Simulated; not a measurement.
# B2H6, PBE: a self-consistent calculation at fixed positions

Program: an electronic-structure code (development build), plane waves with its own PAW datasets. The cell is a known structure type with other elements put in, at an estimated volume. It was generated, and needn't be a real material.

## Input

Lengths are in Å, energies in eV and positions fractional. Keys for the starting density, mixing and convergence are left out.

```yaml
crystal:
  lattice:
    - [2.279689, 0.0, 0.0]
    - [1.139844, -3.673139, 0.0]
    - [0.0, 0.0, -5.725253]
  atoms:
    - { symbol: B, position: [0.744, 0.512, 0.75] }
    - { symbol: B, position: [0.256, 0.488, 0.25] }
    - { symbol: H, position: [0.4262, 0.1476, 0.75] }
    - { symbol: H, position: [0.5738, 0.8524, 0.25] }
    - { symbol: H, position: [0.1345, 0.731, 0.938] }
    - { symbol: H, position: [0.8655, 0.269, 0.438] }
    - { symbol: H, position: [0.8655, 0.269, 0.062] }
    - { symbol: H, position: [0.1345, 0.731, 0.562] }
kpoints:
  mp_grid: { grid: [8, 5, 3], shift: [0.0, 0.5, 0.5] }
magnetization:
  spin_polarized: false
scf:
  occupations: { method: fermi_dirac, width: 0.0798 }
  lower_state_search: "off"
hamiltonian:
  pseudopotentials: { kind: paw }
  xc: pbe
total_charge: -1
basis:
  ecutwfc: 420
```

## Result

- Free energy: -394.7765 eV per cell, -49.3471 eV per atom (its zero depends on the PAW datasets)
- Energy extrapolated to zero smearing: -394.7707 eV per cell
- Valence electrons: 13
- k-points at the start of the run: 42
- Spin: not polarised

Electrons near each atom are the smooth valence density's integral over a sphere (radii in Å: B 1.15, H 0.66). The spheres may overlap, only waves up to 11 Å⁻¹ are summed, and the values aren't ionic charges.

| Atom | Electrons |
|---|---|
| B 1 | 2.52 |
| B 2 | 2.52 |
| H 3 | 0.59 |
| H 4 | 0.59 |
| H 5 | 0.61 |
| H 6 | 0.61 |
| H 7 | 0.61 |
| H 8 | 0.61 |

Long-wave Fourier components of the smooth valence density, as its integral over the cell times exp(-iG·r), in electrons:

| h k l | d, Å | Re | Im |
|---|---|---|---|
| 0 1 0 | 3.673 | -2.90 | 0.00 |
| 0 1 1 | 3.092 | -0.16 | 0.00 |
| 0 1 -1 | 3.092 | 0.16 | 0.00 |
| 0 0 2 | 2.863 | -1.80 | 0.00 |
| 0 1 2 | 2.258 | 0.50 | 0.00 |
| 0 1 -2 | 2.258 | 0.50 | 0.00 |
| 1 0 0 | 2.177 | 0.33 | 0.00 |
| 1 1 0 | 2.177 | 0.33 | 0.00 |
| 1 1 1 | 2.035 | -0.02 | 0.00 |
| 1 1 -1 | 2.035 | 0.02 | 0.00 |
| 0 2 0 | 1.837 | -1.25 | 0.00 |
| 0 2 1 | 1.749 | 0.86 | 0.00 |
| 0 2 -1 | 1.749 | -0.86 | 0.00 |
| 1 0 2 | 1.733 | 1.09 | 0.00 |

This state isn't known to be the ground state.
